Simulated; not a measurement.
# Fe2, PBE: a self-consistent calculation at fixed positions

Program: an electronic-structure code (development build), plane waves with its own PAW datasets. The system is an isolated atom, molecule or cluster in a periodic box.

## Input

Lengths are in Å, energies in eV and positions fractional. Keys for the starting density, mixing and convergence are left out.

```yaml
crystal:
  lattice:
    - [5.620907, 0.0, 0.0]
    - [0.0, 8.37091, 0.0]
    - [0.0, 0.0, 10.496333]
  atoms:
    - { symbol: Fe, position: [0.761437, 0.804666, 0.022399] }
    - { symbol: Fe, position: [0.788368, 0.845975, 0.333296] }
kpoints:
  mp_grid: { grid: [1, 1, 1], shift: [0.0, 0.0, 0.0] }
magnetization:
  spin_polarized: false
scf:
  occupations: { method: fermi_dirac }
  lower_state_search: "off"
hamiltonian:
  pseudopotentials: { kind: paw }
  xc: pbe
basis:
  ecutwfc: 420
```

## Result

- Free energy: -8947.8579 eV per cell, -4473.9290 eV per atom (its zero depends on the PAW datasets)
- Energy extrapolated to zero smearing: -8947.2995 eV per cell
- Valence electrons: 32
- k-points at the start of the run: 1
- Spin: not polarised

Electrons near each atom are the smooth valence density's integral over a sphere (radii in Å: Fe 1.40). The spheres may overlap, only waves up to 11 Å⁻¹ are summed, and the values aren't ionic charges.

| Atom | Electrons |
|---|---|
| Fe 1 | 14.78 |
| Fe 2 | 14.78 |

Long-wave Fourier components of the smooth valence density, as its integral over the cell times exp(-iG·r), in electrons:

| h k l | d, Å | Re | Im |
|---|---|---|---|
| 0 0 1 | 10.496 | 7.66 | -15.7 |
| 0 1 0 | 8.371 | 13.7 | 26.7 |
| 0 1 1 | 6.545 | 13.3 | -0.27 |
| 0 1 -1 | 6.545 | -11.7 | 15.6 |
| 1 0 0 | 5.621 | 4.40 | 27.9 |
| 0 0 2 | 5.248 | 6.28 | 8.03 |
| 1 0 1 | 4.955 | 13.0 | 3.97 |
| 1 0 -1 | 4.955 | -14.3 | 9.96 |
| 1 1 0 | 4.667 | -21.4 | 15.6 |
| 1 -1 0 | 4.667 | 25.7 | 8.43 |
| 0 1 2 | 4.447 | -5.44 | 11.7 |
| 0 1 -2 | 4.447 | 6.37 | 1.23 |
| 1 1 1 | 4.264 | 1.74 | 9.78 |
| 1 1 -1 | 4.264 | -16.9 | -8.98 |

This state isn't known to be the ground state.
